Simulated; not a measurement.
# Hg6S24Cd6, PBE: a self-consistent calculation at fixed positions

Program: an electronic-structure code (development build), plane waves with its own PAW datasets. The cell is a slab in vacuum. It was generated, and needn't be a real material.

## Input

Lengths are in Å, energies in eV and positions fractional. Keys for the starting density, mixing and convergence are left out.

```yaml
crystal:
  lattice:
    - [8.697782, 0.0, 0.0]
    - [-0.389466, -8.732559, 0.0]
    - [0.0, 0.0, 36.238052]
  atoms:
    - { symbol: Hg, position: [0.993227, 0.052905, 0.040876] }
    - { symbol: Hg, position: [0.84548, 0.111806, 0.143691] }
    - { symbol: Hg, position: [0.693588, 0.240842, 0.254695] }
    - { symbol: Hg, position: [0.572709, 0.355725, 0.370389] }
    - { symbol: Hg, position: [0.409986, 0.485091, 0.478483] }
    - { symbol: Hg, position: [0.278565, 0.596978, 0.584587] }
    - { symbol: S, position: [0.871173, 0.364024, 0.097836] }
    - { symbol: S, position: [0.764271, 0.473959, 0.204157] }
    - { symbol: S, position: [0.59503, 0.619237, 0.320856] }
    - { symbol: S, position: [0.494011, 0.699942, 0.432495] }
    - { symbol: S, position: [0.297868, 0.828086, 0.5443] }
    - { symbol: S, position: [0.200627, 0.90816, 0.645822] }
    - { symbol: S, position: [0.20707, 0.099442, 0.080198] }
    - { symbol: S, position: [0.029615, 0.182455, 0.18652] }
    - { symbol: S, position: [0.884625, 0.275087, 0.291768] }
    - { symbol: S, position: [0.720886, 0.38234, 0.411623] }
    - { symbol: S, position: [0.648388, 0.521936, 0.52788] }
    - { symbol: S, position: [0.457283, 0.622254, 0.631938] }
    - { symbol: S, position: [0.933001, 0.714237, 0.016135] }
    - { symbol: S, position: [0.809157, 0.807237, 0.125219] }
    - { symbol: S, position: [0.676137, 0.95955, 0.235737] }
    - { symbol: S, position: [0.556828, 0.056714, 0.34454] }
    - { symbol: S, position: [0.430227, 0.165631, 0.458718] }
    - { symbol: S, position: [0.267317, 0.305304, 0.572557] }
    - { symbol: S, position: [0.679722, 0.054774, 0.049974] }
    - { symbol: S, position: [0.531062, 0.151221, 0.152032] }
    - { symbol: S, position: [0.373607, 0.264188, 0.268503] }
    - { symbol: S, position: [0.255343, 0.363984, 0.383454] }
    - { symbol: S, position: [0.079481, 0.460214, 0.49504] }
    - { symbol: S, position: [0.933233, 0.600837, 0.607533] }
    - { symbol: Cd, position: [0.427994, 0.553141, 0.063417] }
    - { symbol: Cd, position: [0.298659, 0.683124, 0.177072] }
    - { symbol: Cd, position: [0.187364, 0.775415, 0.286647] }
    - { symbol: Cd, position: [0.986356, 0.858474, 0.404014] }
    - { symbol: Cd, position: [0.83698, 0.977553, 0.50656] }
    - { symbol: Cd, position: [0.716114, 0.11425, 0.614083] }
kpoints:
  mp_grid: { grid: [2, 2, 1], shift: [0.5, 0.5, 0.0] }
magnetization:
  spin_polarized: false
scf:
  occupations: { method: cold, width: 0.0165 }
  lower_state_search: "off"
hamiltonian:
  pseudopotentials: { kind: paw }
  xc: pbe
basis:
  ecutwfc: 420
```

## Result

- Free energy: -153997.8356 eV per cell, -4277.7177 eV per atom (its zero depends on the PAW datasets)
- Energy extrapolated to zero smearing: -153997.8352 eV per cell
- Valence electrons: 384
- k-points at the start of the run: 2
- Spin: not polarised

Electrons near each atom are the smooth valence density's integral over a sphere (radii in Å: Hg 1.40, S 1.32, Cd 1.40). The spheres may overlap, only waves up to 11 Å⁻¹ are summed, and the values aren't ionic charges.

| Atom | Electrons |
|---|---|
| Hg 1 | 18.45 |
| Hg 2 | 18.52 |
| Hg 3 | 18.67 |
| Hg 4 | 18.85 |
| Hg 5 | 18.36 |
| Hg 6 | 18.57 |
| S 7 | 4.78 |
| S 8 | 4.78 |
| S 9 | 4.78 |
| S 10 | 4.85 |
| S 11 | 4.89 |
| S 12 | 4.71 |
| S 13 | 4.99 |
| S 14 | 5.01 |
| S 15 | 5.20 |
| S 16 | 5.55 |
| S 17 | 4.80 |
| S 18 | 4.98 |
| S 19 | 4.77 |
| S 20 | 4.80 |
| S 21 | 4.86 |
| S 22 | 4.79 |
| S 23 | 4.77 |
| S 24 | 4.84 |
| S 25 | 4.79 |
| S 26 | 4.78 |
| S 27 | 4.79 |
| S 28 | 4.80 |
| S 29 | 4.77 |
| S 30 | 4.74 |
| Cd 31 | 18.47 |
| Cd 32 | 18.48 |
| Cd 33 | 18.46 |
| Cd 34 | 18.50 |
| Cd 35 | 18.45 |
| Cd 36 | 18.49 |

Long-wave Fourier components of the smooth valence density, as its integral over the cell times exp(-iG·r), in electrons:

| h k l | d, Å | Re | Im |
|---|---|---|---|
| 0 0 1 | 36.238 | -78.5 | -140 |
| 0 0 2 | 18.119 | 47.3 | -72.5 |
| 0 0 3 | 12.079 | -9.23 | -1.71 |
| 0 0 4 | 9.059 | -19.2 | -41.9 |
| 0 1 0 | 8.733 | 1.20 | -10.6 |
| 1 0 0 | 8.689 | -16.3 | 16.2 |
| 0 1 1 | 8.489 | 9.88 | -13.7 |
| 0 1 -1 | 8.489 | 51.4 | -4.07 |
| 1 0 1 | 8.450 | 54.1 | 14.8 |
| 1 0 -1 | 8.450 | 14.2 | 1.38 |
| 0 1 2 | 7.867 | -5.91 | -3.72 |
| 0 1 -2 | 7.867 | -11.2 | 31.9 |
| 1 0 2 | 7.835 | 5.51 | -25.5 |
| 1 0 -2 | 7.835 | 10.6 | 5.05 |

This state isn't known to be the ground state.
